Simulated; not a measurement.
# Se4Sn4S, PBE: a self-consistent calculation at fixed positions

Program: an electronic-structure code (development build), plane waves with its own PAW datasets. The cell is a crystal's, with a point defect. It was generated, and needn't be a real material.

## Input

Lengths are in Å, energies in eV and positions fractional. Keys for the starting density, mixing and convergence are left out.

```yaml
crystal:
  lattice:
    - [11.892949, -0.000485, 0.116883]
    - [-0.000178, 4.308156, -0.045168]
    - [0.045633, -0.047898, 4.565464]
  atoms:
    - { symbol: Se, position: [0.861604, 0.260649, 0.512299] }
    - { symbol: Se, position: [0.644276, 0.755443, 0.03849] }
    - { symbol: Se, position: [0.353134, 0.253159, 0.022762] }
    - { symbol: Se, position: [0.145261, 0.747947, 0.542046] }
    - { symbol: Sn, position: [0.121517, 0.239223, 0.067157] }
    - { symbol: Sn, position: [0.377066, 0.746723, 0.585137] }
    - { symbol: Sn, position: [0.611079, 0.241074, 0.390672] }
    - { symbol: Sn, position: [0.886193, 0.739519, 0.882383] }
    - { symbol: S, position: [0.227195, 0.219719, 0.579185] }
kpoints:
  mp_grid: { grid: [2, 4, 4], shift: [0.0, 0.0, 0.5] }
magnetization:
  spin_polarized: false
scf:
  occupations: { method: fermi_dirac }
  lower_state_search: "off"
hamiltonian:
  pseudopotentials: { kind: paw }
  xc: pbe
basis:
  ecutwfc: 420
```

## Result

- Free energy: -46874.9270 eV per cell, -5208.3252 eV per atom (its zero depends on the PAW datasets)
- Energy extrapolated to zero smearing: -46874.8806 eV per cell
- Valence electrons: 126
- k-points at the start of the run: 16
- Spin: not polarised

Electrons near each atom are the smooth valence density's integral over a sphere (radii in Å: Se 1.40, Sn 1.40, S 1.32). The spheres may overlap, only waves up to 11 Å⁻¹ are summed, and the values aren't ionic charges.

| Atom | Electrons |
|---|---|
| Se 1 | 14.92 |
| Se 2 | 14.95 |
| Se 3 | 14.98 |
| Se 4 | 15.13 |
| Sn 5 | 12.18 |
| Sn 6 | 12.08 |
| Sn 7 | 12.07 |
| Sn 8 | 12.05 |
| S 9 | 5.63 |

Long-wave Fourier components of the smooth valence density, as its integral over the cell times exp(-iG·r), in electrons:

| h k l | d, Å | Re | Im |
|---|---|---|---|
| 1 0 0 | 11.891 | 1.30 | -7.36 |
| 2 0 0 | 5.946 | -13.3 | -1.07 |
| 0 0 1 | 4.564 | -3.39 | 2.81 |
| 0 1 0 | 4.307 | 0.29 | -3.96 |
| 1 0 1 | 4.290 | -1.96 | 12.1 |
| 1 0 -1 | 4.233 | -12.2 | -6.76 |
| 1 1 0 | 4.050 | -5.12 | -1.43 |
| 1 -1 0 | 4.050 | 3.24 | -0.72 |
| 3 0 0 | 3.964 | -0.93 | 7.59 |
| 2 0 1 | 3.655 | -17.6 | -3.82 |
| 2 0 -1 | 3.586 | 20.6 | -0.81 |
| 2 1 0 | 3.489 | 8.81 | -1.38 |
| 2 -1 0 | 3.488 | -9.61 | -5.25 |
| 0 1 -1 | 3.166 | 18.8 | 1.37 |

This state isn't known to be the ground state.
